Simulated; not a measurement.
# Pr4Ga2Ag10, a composed functional: a self-consistent calculation at fixed positions

Program: an electronic-structure code (development build), plane waves with its own PAW datasets. The cell is a known structure type with other elements put in, at an estimated volume. It was generated, and needn't be a real material.

## Input

Lengths are in Å, energies in eV and positions fractional. Keys for the starting density, mixing and convergence are left out.

```yaml
crystal:
  lattice:
    - [4.611051, 0.0, 0.0]
    - [2.305526, -8.53265, 0.0]
    - [0.0, 0.0, -9.349341]
  atoms:
    - { symbol: Pr, position: [0.79501, 0.40998, 0.75] }
    - { symbol: Pr, position: [0.20499, 0.59002, 0.25] }
    - { symbol: Pr, position: [0.0, 0.0, 0.0] }
    - { symbol: Pr, position: [0.0, 0.0, 0.5] }
    - { symbol: Ga, position: [0.44456, 0.11088, 0.75] }
    - { symbol: Ga, position: [0.55544, 0.88912, 0.25] }
    - { symbol: Ag, position: [0.18568, 0.62864, 0.89143] }
    - { symbol: Ag, position: [0.81432, 0.37136, 0.39143] }
    - { symbol: Ag, position: [0.81432, 0.37136, 0.10857] }
    - { symbol: Ag, position: [0.18568, 0.62864, 0.60857] }
    - { symbol: Ag, position: [0.34375, 0.3125, 0.98334] }
    - { symbol: Ag, position: [0.65625, 0.6875, 0.48334] }
    - { symbol: Ag, position: [0.65625, 0.6875, 0.01666] }
    - { symbol: Ag, position: [0.34375, 0.3125, 0.51666] }
    - { symbol: Ag, position: [0.6043, 0.7914, 0.75] }
    - { symbol: Ag, position: [0.3957, 0.2086, 0.25] }
kpoints:
  mp_grid: { grid: [4, 2, 2], shift: [0.0, 0.0, 0.0] }
magnetization:
  spin_polarized: false
scf:
  occupations: { method: gaussian, width: 0.0223 }
  lower_state_search: "off"
hamiltonian:
  pseudopotentials: { kind: paw }
  xc: { exchange: { b88: 0.68, rpw86: 0.32 }, correlation: pbesol }
basis:
  ecutwfc: 420
```

## Result

- Free energy: -111804.6719 eV per cell, -6987.7920 eV per atom (its zero depends on the PAW datasets)
- Energy extrapolated to zero smearing: -111804.6557 eV per cell
- Valence electrons: 268
- k-points at the start of the run: 12
- Spin: not polarised

Electrons near each atom are the smooth valence density's integral over a sphere (radii in Å: Pr 1.40, Ga 1.40, Ag 1.40). The spheres may overlap, only waves up to 11 Å⁻¹ are summed, and the values aren't ionic charges.

| Atom | Electrons |
|---|---|
| Pr 1 | 10.36 |
| Pr 2 | 10.36 |
| Pr 3 | 10.27 |
| Pr 4 | 10.27 |
| Ga 5 | 11.93 |
| Ga 6 | 11.93 |
| Ag 7 | 18.22 |
| Ag 8 | 18.22 |
| Ag 9 | 18.22 |
| Ag 10 | 18.22 |
| Ag 11 | 18.23 |
| Ag 12 | 18.23 |
| Ag 13 | 18.23 |
| Ag 14 | 18.23 |
| Ag 15 | 18.14 |
| Ag 16 | 18.14 |

Long-wave Fourier components of the smooth valence density, as its integral over the cell times exp(-iG·r), in electrons:

| h k l | d, Å | Re | Im |
|---|---|---|---|
| 0 1 0 | 8.533 | -45.5 | 0.00 |
| 0 1 1 | 6.303 | -31.6 | 0.00 |
| 0 1 -1 | 6.303 | 31.6 | 0.00 |
| 0 0 2 | 4.675 | 21.3 | 0.00 |
| 1 0 0 | 4.451 | -33.7 | 0.00 |
| 1 1 0 | 4.451 | -33.7 | 0.00 |
| 0 2 0 | 4.266 | -45.8 | 0.00 |
| 0 1 2 | 4.100 | -26.0 | 0.00 |
| 0 1 -2 | 4.100 | -26.0 | 0.00 |
| 1 0 1 | 4.019 | 13.8 | 0.00 |
| 1 0 -1 | 4.019 | -13.8 | 0.00 |
| 1 1 1 | 4.019 | -13.8 | 0.00 |
| 1 1 -1 | 4.019 | 13.8 | 0.00 |
| 0 2 1 | 3.881 | 24.8 | 0.00 |

This state isn't known to be the ground state.
